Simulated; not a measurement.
# Os10I6, PBE: a self-consistent calculation at fixed positions

Program: an electronic-structure code (development build), plane waves with its own PAW datasets. The cell is a known structure type with other elements put in, then strained and with its atoms displaced. It was generated, and needn't be a real material.

## Input

Lengths are in Å, energies in eV and positions fractional. Keys for the starting density, mixing and convergence are left out.

```yaml
crystal:
  lattice:
    - [4.161336, 7.038352, 0.194018]
    - [-4.147579, 7.030409, 0.393253]
    - [-0.138983, 0.236525, 5.983716]
  atoms:
    - { symbol: Os, position: [0.338759, 0.326005, 0.994286] }
    - { symbol: Os, position: [0.665232, 0.649934, 0.521068] }
    - { symbol: Os, position: [0.700296, 0.639571, 0.055915] }
    - { symbol: Os, position: [0.344248, 0.346967, 0.52046] }
    - { symbol: Os, position: [0.218182, 0.796805, 0.217316] }
    - { symbol: Os, position: [0.247794, 0.014776, 0.707791] }
    - { symbol: Os, position: [0.00059, 0.230089, 0.241348] }
    - { symbol: Os, position: [0.739813, 0.280783, 0.755211] }
    - { symbol: Os, position: [0.829855, 0.957428, 0.309669] }
    - { symbol: Os, position: [0.965986, 0.805057, 0.756401] }
    - { symbol: I, position: [0.609557, 0.358893, 0.247674] }
    - { symbol: I, position: [0.579396, 0.021718, 0.720765] }
    - { symbol: I, position: [0.953343, 0.626294, 0.269586] }
    - { symbol: I, position: [0.394272, 0.592286, 0.766264] }
    - { symbol: I, position: [0.355482, 0.023084, 0.301819] }
    - { symbol: I, position: [0.972092, 0.407135, 0.787663] }
kpoints:
  mp_grid: { grid: [3, 3, 3], shift: [0.0, 0.5, 0.0] }
magnetization:
  spin_polarized: false
scf:
  occupations: { method: fermi_dirac }
  lower_state_search: "off"
hamiltonian:
  pseudopotentials: { kind: paw }
  xc: pbe
basis:
  ecutwfc: 420
```

## Result

- Free energy: -158885.6286 eV per cell, -9930.3518 eV per atom (its zero depends on the PAW datasets)
- Energy extrapolated to zero smearing: -158885.1589 eV per cell
- Valence electrons: 262
- k-points at the start of the run: 14
- Spin: not polarised

Electrons near each atom are the smooth valence density's integral over a sphere (radii in Å: Os 1.40, I 1.40). The spheres may overlap, only waves up to 11 Å⁻¹ are summed, and the values aren't ionic charges.

| Atom | Electrons |
|---|---|
| Os 1 | 14.62 |
| Os 2 | 14.65 |
| Os 3 | 14.77 |
| Os 4 | 14.70 |
| Os 5 | 14.37 |
| Os 6 | 14.53 |
| Os 7 | 14.52 |
| Os 8 | 14.55 |
| Os 9 | 14.65 |
| Os 10 | 14.34 |
| I 11 | 15.09 |
| I 12 | 15.13 |
| I 13 | 15.37 |
| I 14 | 15.11 |
| I 15 | 15.23 |
| I 16 | 15.14 |

Long-wave Fourier components of the smooth valence density, as its integral over the cell times exp(-iG·r), in electrons:

| h k l | d, Å | Re | Im |
|---|---|---|---|
| 1 0 0 | 7.160 | -6.69 | 6.03 |
| 0 1 0 | 7.130 | -11.7 | -5.74 |
| 1 1 0 | 7.017 | -8.98 | -3.49 |
| 0 0 1 | 5.964 | -8.68 | 0.27 |
| 0 1 1 | 4.771 | -8.27 | -7.94 |
| 1 1 1 | 4.738 | -0.01 | -3.81 |
| 1 0 1 | 4.584 | 8.81 | -14.2 |
| 1 0 -1 | 4.581 | 5.89 | 12.3 |
| 0 1 -1 | 4.401 | -21.0 | 3.07 |
| 1 1 -1 | 4.372 | 9.15 | -0.71 |
| 1 -1 0 | 4.151 | 10.5 | -29.7 |
| 2 1 0 | 4.084 | -7.39 | -4.67 |
| 1 2 0 | 4.067 | -6.84 | 0.85 |
| 2 0 0 | 3.580 | -10.1 | 23.1 |

This state isn't known to be the ground state.
